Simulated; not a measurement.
# Sb12Co4, LDA: a self-consistent calculation at fixed positions

Program: an electronic-structure code (development build), plane waves with its own PAW datasets. The cell is a known structure type with other elements put in, at an estimated volume. It was generated, and needn't be a real material.

## Input

Lengths are in Å, energies in eV and positions fractional. Keys for the starting density, mixing and convergence are left out.

```yaml
crystal:
  lattice:
    - [-4.474523, 4.474523, 4.474523]
    - [4.474523, -4.474523, 4.474523]
    - [4.474523, 4.474523, -4.474523]
  atoms:
    - { symbol: Sb, position: [0.49408, 0.14513, 0.34895] }
    - { symbol: Sb, position: [0.79618, 0.14513, 0.65105] }
    - { symbol: Sb, position: [0.50592, 0.85487, 0.65105] }
    - { symbol: Sb, position: [0.20382, 0.85487, 0.34895] }
    - { symbol: Sb, position: [0.34895, 0.49408, 0.14513] }
    - { symbol: Sb, position: [0.65105, 0.79618, 0.14513] }
    - { symbol: Sb, position: [0.65105, 0.50592, 0.85487] }
    - { symbol: Sb, position: [0.34895, 0.20382, 0.85487] }
    - { symbol: Sb, position: [0.14513, 0.34895, 0.49408] }
    - { symbol: Sb, position: [0.14513, 0.65105, 0.79618] }
    - { symbol: Sb, position: [0.85487, 0.65105, 0.50592] }
    - { symbol: Sb, position: [0.85487, 0.34895, 0.20382] }
    - { symbol: Co, position: [0.5, 0.5, 0.5] }
    - { symbol: Co, position: [0.0, 0.0, 0.5] }
    - { symbol: Co, position: [0.5, 0.0, 0.0] }
    - { symbol: Co, position: [0.0, 0.5, 0.0] }
kpoints:
  mp_grid: { grid: [3, 3, 3], shift: [0.5, 0.5, 0.5] }
magnetization:
  spin_polarized: false
scf:
  occupations: { method: fermi_dirac, width: 0.1242 }
  lower_state_search: "off"
hamiltonian:
  pseudopotentials: { kind: paw }
  xc: lda
basis:
  ecutwfc: 420
```

## Result

- Free energy: -96281.2677 eV per cell, -6017.5792 eV per atom (its zero depends on the PAW datasets)
- Energy extrapolated to zero smearing: -96281.1933 eV per cell
- Valence electrons: 248
- k-points at the start of the run: 4
- Spin: not polarised

Electrons near each atom are the smooth valence density's integral over a sphere (radii in Å: Sb 1.40, Co 1.39). The spheres may overlap, only waves up to 11 Å⁻¹ are summed, and the values aren't ionic charges.

| Atom | Electrons |
|---|---|
| Sb 1 | 13.34 |
| Sb 2 | 13.34 |
| Sb 3 | 13.34 |
| Sb 4 | 13.34 |
| Sb 5 | 13.34 |
| Sb 6 | 13.34 |
| Sb 7 | 13.34 |
| Sb 8 | 13.34 |
| Sb 9 | 13.34 |
| Sb 10 | 13.34 |
| Sb 11 | 13.34 |
| Sb 12 | 13.34 |
| Co 13 | 16.90 |
| Co 14 | 16.90 |
| Co 15 | 16.90 |
| Co 16 | 16.90 |

Long-wave Fourier components of the smooth valence density, as its integral over the cell times exp(-iG·r), in electrons:

| h k l | d, Å | Re | Im |
|---|---|---|---|
| 0 0 1 | 6.328 | -17.0 | 0.00 |
| 0 1 0 | 6.328 | -17.0 | 0.00 |
| 0 1 -1 | 6.328 | -17.0 | 0.00 |
| 1 0 0 | 6.328 | -17.0 | 0.00 |
| 1 0 -1 | 6.328 | -17.0 | 0.00 |
| 1 -1 0 | 6.328 | -17.0 | 0.00 |
| 1 1 -1 | 4.474 | -39.6 | 0.00 |
| 1 -1 1 | 4.474 | -39.6 | 0.00 |
| 1 -1 -1 | 4.474 | -39.6 | 0.00 |
| 0 2 -1 | 3.653 | -16.8 | 0.00 |
| 1 1 0 | 3.653 | -16.8 | 0.00 |
| 1 1 -2 | 3.653 | -16.8 | 0.00 |
| 2 0 -1 | 3.653 | -16.8 | 0.00 |
| 0 1 1 | 3.653 | -16.8 | 0.00 |

This state isn't known to be the ground state.
